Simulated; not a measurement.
# IYO4Bi2, revPBE: a self-consistent calculation at fixed positions

Program: an electronic-structure code (development build), plane waves with its own PAW datasets. The cell is disordered. It was generated, and needn't be a real material.

## Input

Lengths are in Å, energies in eV and positions fractional. Keys for the starting density, mixing and convergence are left out.

```yaml
crystal:
  lattice:
    - [5.450657, -0.855973, 0.278051]
    - [-0.090694, 5.69384, -0.420689]
    - [0.085702, 0.560399, 4.825917]
  atoms:
    - { symbol: I, position: [0.085059, 0.372823, 0.278554] }
    - { symbol: "Y", position: [0.291763, 0.934427, 0.515237] }
    - { symbol: O, position: [0.170143, 0.462857, 0.78603] }
    - { symbol: O, position: [0.227964, 0.732155, 0.024153] }
    - { symbol: O, position: [0.486397, 0.540821, 0.024044] }
    - { symbol: O, position: [0.887651, 0.766483, 0.985324] }
    - { symbol: Bi, position: [0.782693, 0.157153, 0.840705] }
    - { symbol: Bi, position: [0.725712, 0.619221, 0.544779] }
kpoints:
  mp_grid: { grid: [4, 3, 4], shift: [0.5, 0.0, 0.0] }
magnetization:
  spin_polarized: false
scf:
  occupations: { method: gaussian, width: 0.0165 }
  lower_state_search: "off"
hamiltonian:
  pseudopotentials: { kind: paw }
  xc: revpbe
basis:
  ecutwfc: 420
```

## Result

- Free energy: -38450.6922 eV per cell, -4806.3365 eV per atom (its zero depends on the PAW datasets)
- Energy extrapolated to zero smearing: -38450.6919 eV per cell
- Valence electrons: 82
- k-points at the start of the run: 24
- Spin: not polarised

Electrons near each atom are the smooth valence density's integral over a sphere (radii in Å: I 1.40, Y 1.40, O 0.95, Bi 1.40). The spheres may overlap, only waves up to 11 Å⁻¹ are summed, and the values aren't ionic charges.

| Atom | Electrons |
|---|---|
| I 1 | 15.09 |
| Y 2 | 8.68 |
| O 3 | 5.44 |
| O 4 | 5.41 |
| O 5 | 5.38 |
| O 6 | 5.41 |
| Bi 7 | 12.76 |
| Bi 8 | 12.76 |

Long-wave Fourier components of the smooth valence density, as the integral over the cell of the density times exp(-iG·r), in electrons:

| h k l | d, Å | Re | Im |
|---|---|---|---|
| 0 1 0 | 5.616 | -15.3 | 2.42 |
| 1 0 0 | 5.431 | 12.8 | 1.25 |
| 0 0 1 | 4.847 | 2.25 | 4.26 |
| 1 -1 0 | 4.301 | -4.38 | 10.9 |
| 0 1 1 | 3.765 | -2.65 | 6.40 |
| 1 0 1 | 3.724 | -10.4 | -5.50 |
| 1 1 0 | 3.600 | -3.25 | -5.50 |
| 0 1 -1 | 3.580 | 1.36 | -7.75 |
| 1 0 -1 | 3.517 | 14.3 | 5.57 |
| 1 -1 1 | 3.228 | 0.36 | 7.85 |
| 1 -1 -1 | 3.207 | -5.94 | 11.8 |
| 1 1 1 | 2.993 | 8.12 | 27.9 |
| 0 2 0 | 2.808 | -0.20 | -0.96 |
| 1 1 -1 | 2.796 | 19.6 | 7.44 |

This state isn't known to be the ground state.
